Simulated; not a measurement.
# OH2, PBE: a self-consistent calculation at fixed positions

Program: an electronic-structure code (development build), plane waves with its own PAW datasets. The system is an isolated atom, molecule or cluster in a periodic box.

## Input

Lengths are in Å, energies in eV and positions fractional. Keys for the starting density, mixing and convergence are left out.

```yaml
crystal:
  lattice:
    - [11.375341, 0.0, 0.0]
    - [0.0, 10.678476, 0.0]
    - [0.0, 0.0, 10.613802]
  atoms:
    - { symbol: O, position: [0.494313774, 0.524320793, 0.529597186] }
    - { symbol: H, position: [0.561089005, 0.532446185, 0.470402814] }
    - { symbol: H, position: [0.438910995, 0.467553815, 0.489024767] }
kpoints:
  mp_grid: { grid: [1, 1, 1], shift: [0.0, 0.0, 0.0] }
magnetization:
  spin_polarized: false
scf:
  occupations: { method: gaussian, width: 0.0518 }
  lower_state_search: "off"
hamiltonian:
  pseudopotentials: { kind: paw }
  xc: pbe
basis:
  ecutwfc: 420
```

## Result

- Free energy: -599.2100 eV per cell, -199.7367 eV per atom (its zero depends on the PAW datasets)
- Energy extrapolated to zero smearing: -599.2100 eV per cell
- Valence electrons: 8
- k-points at the start of the run: 1
- Spin: not polarised

Electrons near each atom are the smooth valence density's integral over a sphere (radii in Å: O 0.95, H 0.66). The spheres may overlap, only waves up to 11 Å⁻¹ are summed, and the values aren't ionic charges.

| Atom | Electrons |
|---|---|
| O 1 | 5.93 |
| H 2 | 0.99 |
| H 3 | 1.03 |

Long-wave Fourier components of the smooth valence density, as its integral over the cell times exp(-iG·r), in electrons:

| h k l | d, Å | Re | Im |
|---|---|---|---|
| 1 0 0 | 11.375 | -7.69 | -0.23 |
| 0 1 0 | 10.678 | -7.64 | 0.98 |
| 0 0 1 | 10.614 | -7.62 | 1.02 |
| 1 1 0 | 7.785 | 7.32 | -0.73 |
| 1 -1 0 | 7.785 | 7.38 | 1.16 |
| 1 0 1 | 7.760 | 7.38 | -0.78 |
| 1 0 -1 | 7.760 | 7.27 | 1.22 |
| 0 1 1 | 7.528 | 7.13 | -1.90 |
| 0 1 -1 | 7.528 | 7.42 | 0.05 |
| 1 1 1 | 6.278 | -6.88 | 1.67 |
| 1 1 -1 | 6.278 | -7.06 | -0.28 |
| 1 -1 1 | 6.278 | -7.23 | -0.17 |
| 1 -1 -1 | 6.278 | -6.84 | -2.05 |
| 2 0 0 | 5.688 | 6.86 | 0.42 |

This state isn't known to be the ground state.
